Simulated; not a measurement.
# AgMg2La, r2SCAN: a self-consistent calculation at fixed positions

Program: an electronic-structure code (development build), plane waves with its own PAW datasets. The cell is a known structure type with other elements put in, at an estimated volume, with no exact symmetry. It was generated, and needn't be a real material.

## Input

Lengths are in Å, energies in eV and positions fractional. Keys for the starting density, mixing and convergence are left out.

```yaml
crystal:
  lattice:
    - [0.10694291, 3.69236004, 3.67709356]
    - [3.67895754, 0.14195545, 3.64208102]
    - [3.76143902, 3.73982797, 0.05947396]
  atoms:
    - { symbol: Ag, position: [0.010105, 0.984602, 0.997696] }
    - { symbol: Mg, position: [0.252205, 0.267034, 0.23668] }
    - { symbol: Mg, position: [0.75732, 0.753407, 0.743889] }
    - { symbol: La, position: [0.48677, 0.508076, 0.495278] }
kpoints:
  mp_grid: { grid: [4, 5, 4], shift: [0.0, 0.5, 0.5] }
magnetization:
  spin_polarized: false
scf:
  occupations: { method: fermi_dirac }
  lower_state_search: "off"
hamiltonian:
  pseudopotentials: { kind: paw }
  xc: r2scan
basis:
  ecutwfc: 500
```

## Result

- Free energy: -17721.7633 eV per cell, -4430.4408 eV per atom (its zero depends on the PAW datasets)
- Energy extrapolated to zero smearing: -17721.7332 eV per cell
- Valence electrons: 50
- k-points at the start of the run: 40
- Spin: not polarised

Electrons near each atom are the smooth valence density's integral over a sphere (radii in Å: Ag 1.40, Mg 1.40, La 1.40). The spheres may overlap, only waves up to 11 Å⁻¹ are summed, and the values aren't ionic charges.

| Atom | Electrons |
|---|---|
| Ag 1 | 18.00 |
| Mg 2 | 8.93 |
| Mg 3 | 8.93 |
| La 4 | 8.27 |

Long-wave Fourier components of the smooth valence density, as its integral over the cell times exp(-iG·r), in electrons:

| h k l | d, Å | Re | Im |
|---|---|---|---|
| 1 1 1 | 4.329 | 9.16 | 0.34 |
| 0 0 1 | 4.236 | 9.49 | 0.06 |
| 1 0 0 | 4.165 | 9.38 | -1.49 |
| 0 1 0 | 4.111 | 8.39 | 1.83 |
| 0 1 1 | 3.663 | 4.15 | 1.53 |
| 1 0 1 | 3.640 | 4.15 | -0.59 |
| 1 1 0 | 3.629 | 4.21 | 2.09 |
| 1 1 2 | 2.651 | 27.8 | 1.36 |
| 2 1 1 | 2.604 | 27.3 | -0.58 |
| 1 2 1 | 2.585 | 27.0 | 0.36 |
| 1 0 -1 | 2.571 | 27.0 | -1.90 |
| 0 1 -1 | 2.538 | 26.6 | -0.95 |
| 1 -1 0 | 2.518 | 26.4 | -0.92 |
| 1 2 2 | 2.247 | 7.04 | 1.45 |

This state isn't known to be the ground state.
